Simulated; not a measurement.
# Bi2O2I2, PBE: a self-consistent calculation at fixed positions

Program: an electronic-structure code (development build), plane waves with its own PAW datasets. The cell matches entry 1010422 of the Crystallography Open Database, at 0.976 times its volume per atom.

## Input

Lengths are in Å, energies in eV and positions fractional. Keys for the starting density, mixing and convergence are left out.

```yaml
crystal:
  lattice:
    - [4.056815, 0.0, 0.0]
    - [0.0, 4.056815, 0.0]
    - [0.0, 0.0, 7.1515]
  atoms:
    - { symbol: Bi, position: [0.0, 0.5, 0.132] }
    - { symbol: Bi, position: [0.5, 0.0, 0.868] }
    - { symbol: O, position: [0.0, 0.0, 0.0] }
    - { symbol: O, position: [0.5, 0.5, 0.0] }
    - { symbol: I, position: [0.0, 0.5, 0.667] }
    - { symbol: I, position: [0.5, 0.0, 0.333] }
kpoints:
  mp_grid: { grid: [5, 5, 3], shift: [0.5, 0.5, 0.5] }
magnetization:
  spin_polarized: false
scf:
  occupations: { method: fermi_dirac }
  lower_state_search: "off"
hamiltonian:
  pseudopotentials: { kind: paw }
  xc: pbe
basis:
  ecutwfc: 420
```

## Result

- Free energy: -40952.0751 eV per cell, -6825.3459 eV per atom (its zero depends on the PAW datasets)
- Energy extrapolated to zero smearing: -40952.0745 eV per cell
- Valence electrons: 76
- k-points at the start of the run: 12
- Spin: not polarised

Electrons near each atom are the smooth valence density's integral over a sphere (radii in Å: Bi 1.40, O 0.95, I 1.40). The spheres may overlap, only waves up to 11 Å⁻¹ are summed, and the values aren't ionic charges.

| Atom | Electrons |
|---|---|
| Bi 1 | 12.83 |
| Bi 2 | 12.83 |
| O 3 | 5.76 |
| O 4 | 5.76 |
| I 5 | 15.20 |
| I 6 | 15.20 |

Long-wave Fourier components of the smooth valence density, as its integral over the cell times exp(-iG·r), in electrons:

| h k l | d, Å | Re | Im |
|---|---|---|---|
| 0 0 1 | 7.152 | 13.7 | 0.00 |
| 0 0 2 | 3.576 | -3.67 | 0.00 |
| 0 1 1 | 3.529 | 0.00 | -6.51 |
| 0 1 -1 | 3.529 | 0.00 | 6.51 |
| 1 0 1 | 3.529 | 0.00 | 6.51 |
| 1 0 -1 | 3.529 | 0.00 | -6.51 |
| 1 1 0 | 2.869 | -25.7 | 0.00 |
| 1 -1 0 | 2.869 | -25.7 | 0.00 |
| 0 1 2 | 2.683 | 0.00 | 29.5 |
| 0 1 -2 | 2.683 | 0.00 | -29.5 |
| 1 0 2 | 2.683 | 0.00 | -29.5 |
| 1 0 -2 | 2.683 | 0.00 | 29.5 |
| 1 1 1 | 2.662 | 8.06 | 0.00 |
| 1 1 -1 | 2.662 | 8.06 | 0.00 |

This state isn't known to be the ground state.
